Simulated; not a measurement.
# Mn2Se4Cs4, PBEsol: a self-consistent calculation at fixed positions

Program: an electronic-structure code (development build), plane waves with its own PAW datasets. The cell is disordered. It was generated, and needn't be a real material.

## Input

Lengths are in Å, energies in eV and positions fractional. Keys for the starting density, mixing and convergence are left out.

```yaml
crystal:
  lattice:
    - [7.146975, 1.824398, -0.424609]
    - [-0.49399, 7.668982, 0.138559]
    - [-0.220391, 0.993519, 7.156449]
  atoms:
    - { symbol: Mn, position: [0.54987, 0.476703, 0.636236] }
    - { symbol: Mn, position: [0.603436, 0.147193, 0.487042] }
    - { symbol: Se, position: [0.384703, 0.601789, 0.936647] }
    - { symbol: Se, position: [0.462243, 0.074178, 0.063963] }
    - { symbol: Se, position: [0.42747, 0.839627, 0.640046] }
    - { symbol: Se, position: [0.260987, 0.426051, 0.282892] }
    - { symbol: Cs, position: [0.894774, 0.736097, 0.669875] }
    - { symbol: Cs, position: [0.811139, 0.395101, 0.138529] }
    - { symbol: Cs, position: [0.097579, 0.203666, 0.659645] }
    - { symbol: Cs, position: [0.095101, 0.873708, 0.163702] }
kpoints:
  mp_grid: { grid: [3, 3, 3], shift: [0.0, 0.5, 0.0] }
magnetization:
  spin_polarized: false
scf:
  occupations: { method: fermi_dirac }
  lower_state_search: "off"
hamiltonian:
  pseudopotentials: { kind: paw }
  xc: pbesol
basis:
  ecutwfc: 420
```

## Result

- Free energy: -51772.0192 eV per cell, -5177.2019 eV per atom (its zero depends on the PAW datasets)
- Energy extrapolated to zero smearing: -51771.5829 eV per cell
- Valence electrons: 130
- k-points at the start of the run: 14
- Spin: not polarised

Electrons near each atom are the smooth valence density's integral over a sphere (radii in Å: Mn 1.40, Se 1.40, Cs 1.40). The spheres may overlap, only waves up to 11 Å⁻¹ are summed, and the values aren't ionic charges.

| Atom | Electrons |
|---|---|
| Mn 1 | 13.83 |
| Mn 2 | 13.80 |
| Se 3 | 14.79 |
| Se 4 | 14.69 |
| Se 5 | 14.84 |
| Se 6 | 14.78 |
| Cs 7 | 6.68 |
| Cs 8 | 6.68 |
| Cs 9 | 6.68 |
| Cs 10 | 6.67 |

Long-wave Fourier components of the smooth valence density, as its integral over the cell times exp(-iG·r), in electrons:

| h k l | d, Å | Re | Im |
|---|---|---|---|
| 0 1 0 | 7.447 | -8.59 | -4.23 |
| 1 0 0 | 7.238 | -44.6 | -19.3 |
| 0 0 1 | 7.114 | -7.09 | 6.81 |
| 1 1 0 | 5.781 | 8.07 | 8.32 |
| 0 1 1 | 5.644 | -22.0 | 6.88 |
| 1 0 -1 | 5.300 | 11.6 | 0.25 |
| 1 0 1 | 4.874 | -4.45 | -26.7 |
| 0 1 -1 | 4.757 | 17.5 | 7.88 |
| 1 -1 0 | 4.750 | -9.77 | 4.82 |
| 1 1 1 | 4.636 | 23.8 | 10.1 |
| 1 1 -1 | 4.350 | -23.1 | -16.6 |
| 1 -1 -1 | 4.286 | 1.39 | -7.06 |
| 0 2 0 | 3.723 | 14.0 | -3.08 |
| 1 -1 1 | 3.683 | -4.21 | 6.83 |

This state isn't known to be the ground state.
